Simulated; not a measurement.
# ClH, HSE06: a self-consistent calculation at fixed positions

Program: an electronic-structure code (development build), plane waves with its own PAW datasets. The system is an isolated atom, molecule or cluster in a periodic box.

## Input

Lengths are in Å, energies in eV and positions fractional. Keys for the starting density, mixing and convergence are left out.

```yaml
crystal:
  lattice:
    - [9.738125, 0.0, 0.0]
    - [0.0, 9.738125, 0.0]
    - [0.0, 0.0, 9.738125]
  atoms:
    - { symbol: Cl, position: [0.5, 0.5, 0.44241996], spin: 2.0 }
    - { symbol: H, position: [0.5, 0.5, 0.55758004] }
kpoints:
  mp_grid: { grid: [1, 1, 1], shift: [0, 0, 0] }
magnetization:
  spin_polarized: true
scf:
  occupations: { method: gaussian, width: 0.0151 }
hamiltonian:
  pseudopotentials: { kind: paw }
  xc: hse06
basis:
  ecutwfc: 420
```

## Result

- Free energy: -1096.4054 eV per cell, -548.2027 eV per atom (its zero depends on the PAW datasets)
- Valence electrons: 8
- k-points at the start of the run: 1
- Spin: collinear, with every site's spin moment under 0.01 μB

Electrons near each atom are the smooth valence density's integral over a sphere (radii in Å: Cl 1.28, H 0.66). The spheres may overlap, only waves up to 11 Å⁻¹ are summed, and the values aren't ionic charges.

| Atom | Electrons |
|---|---|
| Cl 1 | 6.50 |
| H 2 | 1.02 |

Long-wave Fourier components of the smooth valence density, as its integral over the cell times exp(-iG·r), in electrons:

| h k l | d, Å | Re | Im |
|---|---|---|---|
| 0 0 1 | 9.738 | -7.05 | -2.10 |
| 0 1 0 | 9.738 | -7.46 | 0.00 |
| 1 0 0 | 9.738 | -7.46 | 0.00 |
| 0 1 1 | 6.886 | 6.58 | 1.94 |
| 0 1 -1 | 6.886 | 6.58 | -1.94 |
| 1 0 1 | 6.886 | 6.58 | 1.94 |
| 1 0 -1 | 6.886 | 6.58 | -1.94 |
| 1 1 0 | 6.886 | 6.96 | 0.00 |
| 1 -1 0 | 6.886 | 6.96 | 0.00 |
| 1 1 1 | 5.622 | -6.15 | -1.79 |
| 1 1 -1 | 5.622 | -6.15 | 1.79 |
| 1 -1 1 | 5.622 | -6.15 | -1.79 |
| 1 -1 -1 | 5.622 | -6.15 | 1.79 |
| 0 0 2 | 4.869 | 4.76 | 3.19 |

This state isn't known to be the ground state.
